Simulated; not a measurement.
# C6N8, a composed functional: a self-consistent calculation at fixed positions

Program: an electronic-structure code (development build), plane waves with its own PAW datasets. The cell is strained, with displaced atoms. It was generated, and needn't be a real material.

## Input

Lengths are in Å, energies in eV and positions fractional. Keys for the starting density, mixing and convergence are left out.

```yaml
crystal:
  lattice:
    - [0.001006, 3.324057, 3.329618]
    - [3.305163, 0.020059, 3.310565]
    - [3.337802, 3.337643, -0.01258]
  atoms:
    - { symbol: C, position: [0.628785, 0.612126, 0.619811] }
    - { symbol: C, position: [0.135143, 0.618554, 0.623595] }
    - { symbol: C, position: [0.626865, 0.636515, 0.114973] }
    - { symbol: C, position: [0.620096, 0.11175, 0.630469] }
    - { symbol: "N", position: [0.37602, 0.376954, 0.37305] }
    - { symbol: "N", position: [0.381188, 0.888746, 0.863275] }
    - { symbol: "N", position: [0.38494, 0.366044, 0.872864] }
    - { symbol: "N", position: [0.871911, 0.397342, 0.865357] }
    - { symbol: "N", position: [0.861702, 0.378846, 0.382335] }
    - { symbol: "N", position: [0.863449, 0.870468, 0.86831] }
    - { symbol: "N", position: [0.366467, 0.869626, 0.383867] }
    - { symbol: "N", position: [0.882453, 0.860828, 0.389073] }
    - { symbol: C, position: [0.991015, 0.99308, 0.00161] }
    - { symbol: C, position: [0.253695, 0.255151, 0.254966] }
kpoints:
  mp_grid: { grid: [5, 5, 5], shift: [0.0, 0.0, 0.0] }
magnetization:
  spin_polarized: false
scf:
  occupations: { method: gaussian, width: 0.0213 }
  lower_state_search: "off"
hamiltonian:
  pseudopotentials: { kind: paw }
  xc:
    exchange: { pbe: { weight: 1.0, kappa: 0.882, mu: 0.1699 } }
    correlation: { pbe: { weight: 1.0, beta: 0.069 } }
basis:
  ecutwfc: 420
```

## Result

- Free energy: -4514.4564 eV per cell, -322.4612 eV per atom (its zero depends on the PAW datasets)
- Energy extrapolated to zero smearing: -4514.4564 eV per cell
- Valence electrons: 64
- k-points at the start of the run: 63
- Spin: not polarised

Electrons near each atom are the smooth valence density's integral over a sphere (radii in Å: C 1.06, N 1.02). The spheres may overlap, only waves up to 11 Å⁻¹ are summed, and the values aren't ionic charges.

| Atom | Electrons |
|---|---|
| C 1 | 4.51 |
| C 2 | 4.57 |
| C 3 | 4.49 |
| C 4 | 4.60 |
| N 5 | 5.53 |
| N 6 | 5.46 |
| N 7 | 5.44 |
| N 8 | 5.41 |
| N 9 | 5.43 |
| N 10 | 5.53 |
| N 11 | 5.45 |
| N 12 | 5.43 |
| C 13 | 4.72 |
| C 14 | 5.04 |

Long-wave Fourier components of the smooth valence density, as its integral over the cell times exp(-iG·r), in electrons:

| h k l | d, Å | Re | Im |
|---|---|---|---|
| 0 0 1 | 3.859 | -2.20 | 2.26 |
| 1 1 1 | 3.840 | -2.00 | -1.90 |
| 1 0 0 | 3.838 | -1.92 | 1.71 |
| 0 1 0 | 3.809 | -1.72 | 1.87 |
| 1 1 0 | 3.326 | -1.06 | 0.40 |
| 0 1 1 | 3.321 | 0.20 | 0.24 |
| 1 0 1 | 3.321 | -1.09 | 0.21 |
| 1 0 -1 | 2.361 | 3.01 | 0.59 |
| 1 1 2 | 2.360 | 3.00 | -0.55 |
| 2 1 1 | 2.352 | 2.97 | -0.64 |
| 0 1 -1 | 2.348 | 3.08 | -0.50 |
| 1 2 1 | 2.339 | 3.00 | -0.73 |
| 1 -1 0 | 2.336 | 2.94 | -1.19 |
| 0 1 2 | 2.013 | 2.70 | 2.95 |

This state isn't known to be the ground state.
